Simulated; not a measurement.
# Pt4Zn4As2Cu4, PBE: a self-consistent calculation at fixed positions

Program: an electronic-structure code (development build), plane waves with its own PAW datasets. The cell is a stack of two films. It was generated, and needn't be a real material.

## Input

Lengths are in Å, energies in eV and positions fractional. Keys for the starting density, mixing and convergence are left out.

```yaml
crystal:
  lattice:
    - [3.22099, 0.001808, -0.005347]
    - [-0.001808, -3.28858, 0.050758]
    - [-0.03019, -0.286579, 19.018878]
  atoms:
    - { symbol: Pt, position: [0.656293, 0.647604, 0.09885] }
    - { symbol: Pt, position: [0.65947, 0.589601, 0.248305] }
    - { symbol: Pt, position: [0.704054, 0.568095, 0.377472] }
    - { symbol: Pt, position: [0.680249, 0.561949, 0.515365] }
    - { symbol: Zn, position: [0.232857, 0.121543, 0.0323] }
    - { symbol: Zn, position: [0.218021, 0.098309, 0.177232] }
    - { symbol: Zn, position: [0.174929, 0.139556, 0.315041] }
    - { symbol: Zn, position: [0.191392, 0.09756, 0.450629] }
    - { symbol: As, position: [0.236153, 0.990206, 0.93241] }
    - { symbol: As, position: [0.766354, 0.56854, 0.756951] }
    - { symbol: Cu, position: [0.808036, 0.996253, 0.634] }
    - { symbol: Cu, position: [0.327725, 0.539353, 0.630566] }
    - { symbol: Cu, position: [0.257564, 0.025869, 0.757886] }
    - { symbol: Cu, position: [0.81434, 0.525293, 0.9186] }
kpoints:
  mp_grid: { grid: [6, 6, 1], shift: [0.0, 0.0, 0.5] }
magnetization:
  spin_polarized: false
scf:
  occupations: { method: fermi_dirac }
  lower_state_search: "off"
hamiltonian:
  pseudopotentials: { kind: paw }
  xc: pbe
basis:
  ecutwfc: 420
```

## Result

- Free energy: -99578.0918 eV per cell, -7112.7208 eV per atom (its zero depends on the PAW datasets)
- Energy extrapolated to zero smearing: -99578.0055 eV per cell
- Valence electrons: 226
- k-points at the start of the run: 20
- Spin: not polarised

Electrons near each atom are the smooth valence density's integral over a sphere (radii in Å: Pt 1.40, Zn 1.40, As 1.40, Cu 1.40). The spheres may overlap, only waves up to 11 Å⁻¹ are summed, and the values aren't ionic charges.

| Atom | Electrons |
|---|---|
| Pt 1 | 17.02 |
| Pt 2 | 17.25 |
| Pt 3 | 17.31 |
| Pt 4 | 17.03 |
| Zn 5 | 12.12 |
| Zn 6 | 11.55 |
| Zn 7 | 11.87 |
| Zn 8 | 11.62 |
| As 9 | 14.97 |
| As 10 | 14.39 |
| Cu 11 | 18.84 |
| Cu 12 | 18.91 |
| Cu 13 | 19.03 |
| Cu 14 | 19.08 |

Long-wave Fourier components of the smooth valence density, as its integral over the cell times exp(-iG·r), in electrons:

| h k l | d, Å | Re | Im |
|---|---|---|---|
| 0 0 1 | 19.012 | -8.85 | 10.5 |
| 0 0 2 | 9.506 | -6.11 | -8.48 |
| 0 0 3 | 6.337 | 20.8 | 5.47 |
| 0 0 4 | 4.753 | -4.61 | 17.1 |
| 0 0 5 | 3.802 | -6.53 | 12.2 |
| 0 1 0 | 3.287 | -10.6 | 11.1 |
| 0 1 1 | 3.256 | 4.46 | 7.32 |
| 0 1 -1 | 3.223 | 15.1 | -8.95 |
| 1 0 0 | 3.221 | -5.59 | 7.17 |
| 1 0 -1 | 3.177 | 2.04 | -17.7 |
| 1 0 1 | 3.174 | 10.5 | -2.06 |
| 0 0 6 | 3.169 | -36.9 | 32.9 |
| 0 1 2 | 3.137 | 1.19 | -7.34 |
| 0 1 -2 | 3.078 | -14.0 | 4.83 |

This state isn't known to be the ground state.
